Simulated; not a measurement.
# Cr4O6, BLYP: a self-consistent calculation at fixed positions

Program: an electronic-structure code (development build), plane waves with its own PAW datasets. The cell is strained, with displaced atoms. It was generated, and needn't be a real material.

## Input

Lengths are in Å, energies in eV and positions fractional. Keys for the starting density, mixing and convergence are left out.

```yaml
crystal:
  lattice:
    - [5.38949193, -0.01526692, 0.01270993]
    - [3.07877569, 4.40034651, -0.02647614]
    - [3.09641823, 1.56694164, 4.17511957]
  atoms:
    - { symbol: Cr, position: [0.10115384, 0.09461585, 0.10016691] }
    - { symbol: Cr, position: [0.39957126, 0.39798211, 0.39812715] }
    - { symbol: Cr, position: [0.90450923, 0.90160082, 0.90073049] }
    - { symbol: Cr, position: [0.60255499, 0.59666235, 0.60036605] }
    - { symbol: O, position: [0.70164386, 0.80377721, 0.23969847] }
    - { symbol: O, position: [0.24954179, 0.69066415, 0.79885529] }
    - { symbol: O, position: [0.79026172, 0.24855976, 0.71395328] }
    - { symbol: O, position: [0.30537442, 0.19194135, 0.75274792] }
    - { symbol: O, position: [0.74830203, 0.30211602, 0.20246937] }
    - { symbol: O, position: [0.20061377, 0.75027826, 0.30000177] }
kpoints:
  mp_grid: { grid: [5, 4, 4], shift: [0.5, 0.0, 0.0] }
magnetization:
  spin_polarized: false
scf:
  occupations: { method: fermi_dirac }
  lower_state_search: "off"
hamiltonian:
  pseudopotentials: { kind: paw }
  xc: blyp
basis:
  ecutwfc: 420
```

## Result

- Free energy: -16933.2730 eV per cell, -1693.3273 eV per atom (its zero depends on the PAW datasets)
- Energy extrapolated to zero smearing: -16933.1571 eV per cell
- Valence electrons: 92
- k-points at the start of the run: 42
- Spin: not polarised

Electrons near each atom are the smooth valence density's integral over a sphere (radii in Å: Cr 1.40, O 0.95). The spheres may overlap, only waves up to 11 Å⁻¹ are summed, and the values aren't ionic charges.

| Atom | Electrons |
|---|---|
| Cr 1 | 18.48 |
| Cr 2 | 18.33 |
| Cr 3 | 18.79 |
| Cr 4 | 18.22 |
| O 5 | 6.39 |
| O 6 | 6.49 |
| O 7 | 6.52 |
| O 8 | 6.36 |
| O 9 | 6.48 |
| O 10 | 6.47 |

Long-wave Fourier components of the smooth valence density, as its integral over the cell times exp(-iG·r), in electrons:

| h k l | d, Å | Re | Im |
|---|---|---|---|
| 1 1 1 | 4.552 | 0.45 | 0.15 |
| 0 0 1 | 4.180 | 0.87 | -0.02 |
| 0 1 0 | 4.136 | 0.30 | -0.12 |
| 1 0 0 | 4.111 | -0.23 | -0.05 |
| 1 0 1 | 3.693 | 21.8 | 0.03 |
| 1 1 0 | 3.671 | 22.5 | 0.69 |
| 0 1 1 | 3.637 | 22.4 | -0.01 |
| 1 1 2 | 2.704 | -35.7 | 0.48 |
| 2 1 1 | 2.679 | -35.1 | 0.41 |
| 1 2 1 | 2.672 | -34.5 | -1.14 |
| 0 1 -1 | 2.534 | 25.0 | 0.34 |
| 1 0 -1 | 2.504 | 25.0 | 0.32 |
| 1 -1 0 | 2.492 | 24.5 | -1.18 |
| 2 1 2 | 2.326 | -0.92 | 0.65 |

This state isn't known to be the ground state.
